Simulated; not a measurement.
# Pb2Cl2F2, r2SCAN: a self-consistent calculation at fixed positions

Program: an electronic-structure code (development build), plane waves with its own PAW datasets. The cell is strained, with displaced atoms. It was generated, and needn't be a real material.

## Input

Lengths are in Å, energies in eV and positions fractional. Keys for the starting density, mixing and convergence are left out.

```yaml
crystal:
  lattice:
    - [4.119446, 0.027699, 0.027226]
    - [0.027699, 4.099225, -0.037957]
    - [0.047995, -0.066913, 7.235308]
  atoms:
    - { symbol: Pb, position: [0.998114, 0.507655, 0.204658] }
    - { symbol: Pb, position: [0.503606, 0.013484, 0.800569] }
    - { symbol: Cl, position: [0.99357, 0.501373, 0.653536] }
    - { symbol: Cl, position: [0.508783, 0.011087, 0.352942] }
    - { symbol: F, position: [0.504179, 0.500928, 0.0096] }
    - { symbol: F, position: [0.996597, 0.998185, 0.00142] }
kpoints:
  mp_grid: { grid: [5, 5, 3], shift: [0.5, 0.0, 0.5] }
magnetization:
  spin_polarized: false
scf:
  occupations: { method: methfessel_paxton, width: 0.0695 }
  lower_state_search: "off"
hamiltonian:
  pseudopotentials: { kind: paw }
  xc: r2scan
basis:
  ecutwfc: 500
```

## Result

- Free energy: -27634.6440 eV per cell, -4605.7740 eV per atom (its zero depends on the PAW datasets)
- Energy extrapolated to zero smearing: -27634.6440 eV per cell
- Valence electrons: 56
- k-points at the start of the run: 38
- Spin: not polarised

Electrons near each atom are the smooth valence density's integral over a sphere (radii in Å: Pb 1.40, Cl 1.28, F 0.96). The spheres may overlap, only waves up to 11 Å⁻¹ are summed, and the values aren't ionic charges.

| Atom | Electrons |
|---|---|
| Pb 1 | 11.72 |
| Pb 2 | 11.72 |
| Cl 3 | 6.21 |
| Cl 4 | 6.22 |
| F 5 | 6.72 |
| F 6 | 6.71 |

Long-wave Fourier components of the smooth valence density, as the integral over the cell of the density times exp(-iG·r), in electrons:

| h k l | d, Å | Re | Im |
|---|---|---|---|
| 0 0 1 | 7.234 | 13.3 | -0.45 |
| 1 0 0 | 4.119 | 0.01 | 1.10 |
| 0 1 0 | 4.098 | -0.03 | -0.53 |
| 0 0 2 | 3.617 | -5.28 | -0.23 |
| 1 0 1 | 3.600 | -0.15 | -9.07 |
| 0 1 -1 | 3.595 | -0.68 | -9.61 |
| 1 0 -1 | 3.559 | -0.09 | 9.25 |
| 0 1 1 | 3.538 | 0.94 | 9.83 |
| 1 1 0 | 2.925 | -10.4 | 1.35 |
| 1 -1 0 | 2.886 | -10.2 | -1.13 |
| 0 1 -2 | 2.737 | -0.19 | -13.6 |
| 1 0 2 | 2.736 | -0.53 | -12.9 |
| 1 1 -1 | 2.716 | 10.0 | 0.48 |
| 1 1 1 | 2.708 | 9.88 | -0.22 |

This state isn't known to be the ground state.
